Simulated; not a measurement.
# Pt6B2Pr2, PBE: a self-consistent calculation at fixed positions

Program: an electronic-structure code (development build), plane waves with its own PAW datasets. The cell is strained, with displaced atoms. It was generated, and needn't be a real material.

## Input

Lengths are in Å, energies in eV and positions fractional. Keys for the starting density, mixing and convergence are left out.

```yaml
crystal:
  lattice:
    - [4.068912, -0.046166, -5.109924]
    - [0.070149, 3.981945, 0.091816]
    - [3.798832, 0.186464, 4.896731]
  atoms:
    - { symbol: Pt, position: [0.245619, 0.50727, 0.756236] }
    - { symbol: Pt, position: [0.755561, 0.514867, 0.250108] }
    - { symbol: Pt, position: [0.999579, 0.01999, 0.489749] }
    - { symbol: Pt, position: [0.49496, 0.012928, 0.996894] }
    - { symbol: B, position: [0.415858, 0.492621, 0.084988] }
    - { symbol: B, position: [0.923864, 0.485647, 0.587345] }
    - { symbol: Pr, position: [0.010105, 0.005913, 0.997779] }
    - { symbol: Pr, position: [0.499133, 0.011928, 0.50147] }
    - { symbol: Pt, position: [0.194717, 0.482874, 0.302108] }
    - { symbol: Pt, position: [0.701587, 0.494151, 0.801144] }
kpoints:
  mp_grid: { grid: [3, 5, 3], shift: [0.0, 0.0, 0.0] }
magnetization:
  spin_polarized: false
scf:
  occupations: { method: methfessel_paxton, width: 0.041 }
  lower_state_search: "off"
hamiltonian:
  pseudopotentials: { kind: paw }
  xc: pbe
basis:
  ecutwfc: 420
```

## Result

- Free energy: -89325.5082 eV per cell, -8932.5508 eV per atom (its zero depends on the PAW datasets)
- Energy extrapolated to zero smearing: -89325.5085 eV per cell
- Valence electrons: 140
- k-points at the start of the run: 23
- Spin: not polarised

Electrons near each atom are the smooth valence density's integral over a sphere (radii in Å: Pt 1.40, B 1.15, Pr 1.40). The spheres may overlap, only waves up to 11 Å⁻¹ are summed, and the values aren't ionic charges.

| Atom | Electrons |
|---|---|
| Pt 1 | 17.30 |
| Pt 2 | 17.24 |
| Pt 3 | 17.28 |
| Pt 4 | 17.24 |
| B 5 | 3.20 |
| B 6 | 3.23 |
| Pr 7 | 10.57 |
| Pr 8 | 10.55 |
| Pt 9 | 17.31 |
| Pt 10 | 17.24 |

Long-wave Fourier components of the smooth valence density, as its integral over the cell times exp(-iG·r), in electrons:

| h k l | d, Å | Re | Im |
|---|---|---|---|
| 1 0 0 | 6.347 | 1.70 | -1.08 |
| 0 0 1 | 6.015 | 0.57 | -0.42 |
| 1 0 -1 | 4.994 | -19.3 | 13.7 |
| 0 1 0 | 3.977 | -14.9 | -3.99 |
| 1 0 1 | 3.928 | -14.8 | -2.52 |
| 0 1 1 | 3.408 | -0.60 | 0.62 |
| 1 -1 0 | 3.370 | 0.08 | -0.31 |
| 1 1 0 | 3.370 | -2.68 | -1.52 |
| 0 1 -1 | 3.233 | -0.06 | 1.59 |
| 1 -1 -1 | 3.186 | -5.63 | -9.47 |
| 2 0 0 | 3.174 | -4.70 | -11.0 |
| 2 0 -1 | 3.128 | -1.44 | 1.03 |
| 1 1 -1 | 3.041 | -3.98 | -11.3 |
| 0 0 2 | 3.007 | -5.13 | 13.4 |

This state isn't known to be the ground state.
